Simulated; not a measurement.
# LaBi2O4I, a composed functional: a self-consistent calculation at fixed positions

Program: an electronic-structure code (development build), plane waves with its own PAW datasets. The cell is a known structure type with other elements put in, at an estimated volume, with no exact symmetry. It was generated, and needn't be a real material.

## Input

Lengths are in Å, energies in eV and positions fractional. Keys for the starting density, mixing and convergence are left out.

```yaml
crystal:
  lattice:
    - [4.00996339, -0.0221481, 0.10015877]
    - [-0.0221481, 3.98079172, -0.1560164]
    - [0.24172315, -0.37652864, 9.5343991]
  atoms:
    - { symbol: La, position: [0.923494, 0.982165, 0.037789] }
    - { symbol: Bi, position: [0.564475, 0.477782, 0.73149] }
    - { symbol: Bi, position: [0.508076, 0.474065, 0.268948] }
    - { symbol: O, position: [0.521902, 0.053784, 0.827776] }
    - { symbol: O, position: [0.057088, 0.504813, 0.831159] }
    - { symbol: O, position: [0.418631, 0.984442, 0.182776] }
    - { symbol: O, position: [0.018373, 0.481666, 0.155545] }
    - { symbol: I, position: [0.022173, 0.001615, 0.534976] }
kpoints:
  mp_grid: { grid: [5, 5, 2], shift: [0.5, 0.5, 0.5] }
magnetization:
  spin_polarized: false
scf:
  occupations: { method: fermi_dirac }
  lower_state_search: "off"
hamiltonian:
  pseudopotentials: { kind: paw }
  xc: { exchange: rpbe, correlation: lda }
basis:
  ecutwfc: 420
```

## Result

- Free energy: -41238.1260 eV per cell, -5154.7658 eV per atom (its zero depends on the PAW datasets)
- Energy extrapolated to zero smearing: -41238.1197 eV per cell
- Valence electrons: 82
- k-points at the start of the run: 25
- Spin: not polarised

Electrons near each atom are the smooth valence density's integral over a sphere (radii in Å: La 1.40, Bi 1.40, O 0.95, I 1.40). The spheres may overlap, only waves up to 11 Å⁻¹ are summed, and the values aren't ionic charges.

| Atom | Electrons |
|---|---|
| La 1 | 8.31 |
| Bi 2 | 12.94 |
| Bi 3 | 12.79 |
| O 4 | 5.74 |
| O 5 | 5.69 |
| O 6 | 5.79 |
| O 7 | 5.78 |
| I 8 | 15.22 |

Long-wave Fourier components of the smooth valence density, as the integral over the cell of the density times exp(-iG·r), in electrons:

| h k l | d, Å | Re | Im |
|---|---|---|---|
| 0 0 1 | 9.504 | 1.83 | 1.50 |
| 0 0 2 | 4.752 | -14.7 | -8.72 |
| 1 0 0 | 4.006 | -1.01 | 1.19 |
| 0 1 0 | 3.971 | -1.51 | -4.08 |
| 0 1 -1 | 3.771 | -6.27 | -0.41 |
| 1 0 1 | 3.759 | -7.65 | 3.42 |
| 1 0 -1 | 3.627 | 0.50 | -0.07 |
| 0 1 1 | 3.567 | -3.71 | 0.72 |
| 0 1 -2 | 3.172 | 26.9 | 9.40 |
| 0 0 3 | 3.168 | -17.9 | 3.31 |
| 1 0 2 | 3.141 | 29.3 | -8.58 |
| 1 0 -2 | 2.990 | 28.5 | 6.52 |
| 0 1 2 | 2.936 | 27.2 | -2.38 |
| 1 -1 0 | 2.832 | 9.69 | -5.52 |

This state isn't known to be the ground state.
